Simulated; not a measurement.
# NSr, a composed functional: a self-consistent calculation at fixed positions

Program: an electronic-structure code (development build), plane waves with its own PAW datasets. The cell is a known structure type with other elements put in, at an estimated volume. It was generated, and needn't be a real material.

## Input

Lengths are in Å, energies in eV and positions fractional. Keys for the starting density, mixing and convergence are left out.

```yaml
crystal:
  lattice:
    - [0.0, 2.650215, 2.650215]
    - [2.650215, 0.0, 2.650215]
    - [2.650215, 2.650215, 0.0]
  atoms:
    - { symbol: "N", position: [0.5, 0.5, 0.5] }
    - { symbol: Sr, position: [0.0, 0.0, 0.0] }
kpoints:
  mp_grid: { grid: [6, 6, 6], shift: [0.0, 0.0, 0.0] }
magnetization:
  spin_polarized: false
scf:
  occupations: { method: cold, width: 0.1055 }
  lower_state_search: "off"
hamiltonian:
  pseudopotentials: { kind: paw }
  xc: { exchange: r2scan, correlation: pbesol }
basis:
  ecutwfc: 500
```

## Result

- Free energy: -3948.0512 eV per cell, -1974.0256 eV per atom (its zero depends on the PAW datasets)
- Energy extrapolated to zero smearing: -3948.0503 eV per cell
- Valence electrons: 15
- k-points at the start of the run: 16
- Spin: not polarised

Electrons near each atom are the smooth valence density's integral over a sphere (radii in Å: N 1.02, Sr 1.40). The spheres may overlap, only waves up to 11 Å⁻¹ are summed, and the values aren't ionic charges.

| Atom | Electrons |
|---|---|
| N 1 | 4.61 |
| Sr 2 | 8.14 |

Long-wave Fourier components of the smooth valence density, as the integral over the cell of the density times exp(-iG·r), in electrons:

| h k l | d, Å | Re | Im |
|---|---|---|---|
| 0 0 1 | 3.060 | 1.24 | 0.00 |
| 0 1 0 | 3.060 | 1.24 | 0.00 |
| 1 0 0 | 3.060 | 1.24 | 0.00 |
| 1 1 1 | 3.060 | 1.24 | 0.00 |
| 0 1 1 | 2.650 | 7.08 | 0.00 |
| 1 0 1 | 2.650 | 7.08 | 0.00 |
| 1 1 0 | 2.650 | 7.08 | 0.00 |
| 1 2 1 | 1.874 | 3.64 | 0.00 |
| 2 1 1 | 1.874 | 3.64 | 0.00 |
| 0 1 -1 | 1.874 | 3.64 | 0.00 |
| 1 0 -1 | 1.874 | 3.64 | 0.00 |
| 1 1 2 | 1.874 | 3.64 | 0.00 |
| 1 -1 0 | 1.874 | 3.64 | 0.00 |
| 0 1 2 | 1.598 | -0.07 | 0.00 |

This state isn't known to be the ground state.
